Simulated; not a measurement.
# LiSiC4N4, a composed functional: a self-consistent calculation at fixed positions

Program: an electronic-structure code (development build), plane waves with its own PAW datasets. The cell is a known structure type with other elements put in, then strained and with its atoms displaced. It was generated, and needn't be a real material.

## Input

Lengths are in Å, energies in eV and positions fractional. Keys for the starting density, mixing and convergence are left out.

```yaml
crystal:
  lattice:
    - [5.886835, -0.060662, -0.008748]
    - [-0.060662, 5.574414, -0.114408]
    - [-0.008748, -0.114408, 5.995398]
  atoms:
    - { symbol: Li, position: [0.502413, 0.504761, 0.500027] }
    - { symbol: Si, position: [0.992088, 0.004697, 0.998142] }
    - { symbol: C, position: [0.826614, 0.163034, 0.171585] }
    - { symbol: C, position: [0.173011, 0.161438, 0.821018] }
    - { symbol: C, position: [0.168734, 0.827807, 0.170543] }
    - { symbol: C, position: [0.827952, 0.839813, 0.838322] }
    - { symbol: "N", position: [0.713389, 0.290973, 0.293118] }
    - { symbol: "N", position: [0.289548, 0.285197, 0.715486] }
    - { symbol: "N", position: [0.296517, 0.708579, 0.303184] }
    - { symbol: "N", position: [0.701044, 0.710776, 0.707477] }
kpoints:
  mp_grid: { grid: [3, 3, 3], shift: [0.0, 0.5, 0.5] }
magnetization:
  spin_polarized: false
scf:
  occupations: { method: fermi_dirac }
  lower_state_search: "off"
hamiltonian:
  pseudopotentials: { kind: paw }
  xc: { exchange: r2scan, correlation: pbe }
basis:
  ecutwfc: 500
```

## Result

- Free energy: -3384.9554 eV per cell, -338.4955 eV per atom (its zero depends on the PAW datasets)
- Energy extrapolated to zero smearing: -3384.8744 eV per cell
- Valence electrons: 43
- k-points at the start of the run: 14
- Spin: not polarised

Electrons near each atom are the smooth valence density's integral over a sphere (radii in Å: Li 1.40, Si 1.40, C 1.06, N 1.02). The spheres may overlap, only waves up to 11 Å⁻¹ are summed, and the values aren't ionic charges.

| Atom | Electrons |
|---|---|
| Li 1 | 3.02 |
| Si 2 | 5.65 |
| C 3 | 4.71 |
| C 4 | 4.79 |
| C 5 | 4.27 |
| C 6 | 4.57 |
| N 7 | 5.14 |
| N 8 | 5.24 |
| N 9 | 4.94 |
| N 10 | 5.01 |

Long-wave Fourier components of the smooth valence density, as its integral over the cell times exp(-iG·r), in electrons:

| h k l | d, Å | Re | Im |
|---|---|---|---|
| 0 0 1 | 5.992 | 1.88 | 0.18 |
| 1 0 0 | 5.886 | 1.81 | 0.31 |
| 0 1 0 | 5.570 | 2.67 | 0.11 |
| 1 0 -1 | 4.206 | 7.58 | 0.59 |
| 1 0 1 | 4.191 | 8.41 | 0.22 |
| 0 1 -1 | 4.163 | 7.86 | -0.61 |
| 1 -1 0 | 4.089 | 7.87 | 0.62 |
| 1 1 0 | 4.003 | 7.85 | -0.26 |
| 0 1 1 | 4.001 | 8.06 | 0.12 |
| 1 -1 1 | 3.420 | 0.90 | 20.0 |
| 1 1 -1 | 3.377 | -0.28 | 20.5 |
| 1 -1 -1 | 3.337 | 0.65 | -19.9 |
| 1 1 1 | 3.282 | 0.24 | -18.7 |
| 0 0 2 | 2.996 | -13.2 | 0.74 |

This state isn't known to be the ground state.
